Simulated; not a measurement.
# Cs2Co2Cl6, r2SCAN: a self-consistent calculation at fixed positions

Program: an electronic-structure code (development build), plane waves with its own PAW datasets. The cell is strained, with displaced atoms. It was generated, and needn't be a real material.

## Input

Lengths are in Å, energies in eV and positions fractional. Keys for the starting density, mixing and convergence are left out.

```yaml
crystal:
  lattice:
    - [7.214763, 0.039046, 0.02003]
    - [-3.573566, 6.242864, -0.059454]
    - [0.016775, -0.04781, 6.033703]
  atoms:
    - { symbol: Cs, position: [0.330281, 0.660581, 0.760379] }
    - { symbol: Cs, position: [0.674544, 0.340762, 0.260389] }
    - { symbol: Co, position: [0.98983, 0.0012, 0.011312] }
    - { symbol: Co, position: [0.014957, 0.029753, 0.487191] }
    - { symbol: Cl, position: [0.162906, 0.860614, 0.256515] }
    - { symbol: Cl, position: [0.31053, 0.155001, 0.751435] }
    - { symbol: Cl, position: [0.150351, 0.29597, 0.244027] }
    - { symbol: Cl, position: [0.852887, 0.149996, 0.759356] }
    - { symbol: Cl, position: [0.682546, 0.859746, 0.249603] }
    - { symbol: Cl, position: [0.852403, 0.694153, 0.752015] }
kpoints:
  mp_grid: { grid: [3, 3, 3], shift: [0.0, 0.0, 0.0] }
magnetization:
  spin_polarized: false
scf:
  occupations: { method: fermi_dirac }
  lower_state_search: "off"
hamiltonian:
  pseudopotentials: { kind: paw }
  xc: r2scan
basis:
  ecutwfc: 500
```

## Result

- Free energy: -28148.9807 eV per cell, -2814.8981 eV per atom (its zero depends on the PAW datasets)
- Energy extrapolated to zero smearing: -28148.8107 eV per cell
- Valence electrons: 94
- k-points at the start of the run: 14
- Spin: not polarised

Electrons near each atom are the smooth valence density's integral over a sphere (radii in Å: Cs 1.40, Co 1.39, Cl 1.28). The spheres may overlap, only waves up to 11 Å⁻¹ are summed, and the values aren't ionic charges.

| Atom | Electrons |
|---|---|
| Cs 1 | 6.68 |
| Cs 2 | 6.68 |
| Co 3 | 16.39 |
| Co 4 | 16.39 |
| Cl 5 | 6.23 |
| Cl 6 | 6.22 |
| Cl 7 | 6.31 |
| Cl 8 | 6.26 |
| Cl 9 | 6.23 |
| Cl 10 | 6.21 |

Long-wave Fourier components of the smooth valence density, as its integral over the cell times exp(-iG·r), in electrons:

| h k l | d, Å | Re | Im |
|---|---|---|---|
| 1 0 0 | 6.281 | 34.0 | -0.84 |
| 0 1 0 | 6.261 | 34.6 | -3.64 |
| 1 -1 0 | 6.222 | 33.8 | 2.75 |
| 0 0 1 | 6.033 | 0.49 | -2.28 |
| 0 1 -1 | 4.379 | 2.60 | 5.71 |
| 1 -1 1 | 4.359 | -1.06 | -0.80 |
| 1 0 -1 | 4.357 | -1.54 | 3.60 |
| 1 0 1 | 4.345 | 1.99 | 0.35 |
| 0 1 1 | 4.311 | -2.03 | -0.54 |
| 1 -1 -1 | 4.304 | 1.41 | 2.44 |
| 1 1 0 | 3.630 | 26.4 | -3.89 |
| 2 -1 0 | 3.607 | 26.7 | 0.97 |
| 1 -2 0 | 3.596 | 26.6 | 6.22 |
| 2 0 0 | 3.140 | 11.5 | -0.60 |

This state isn't known to be the ground state.
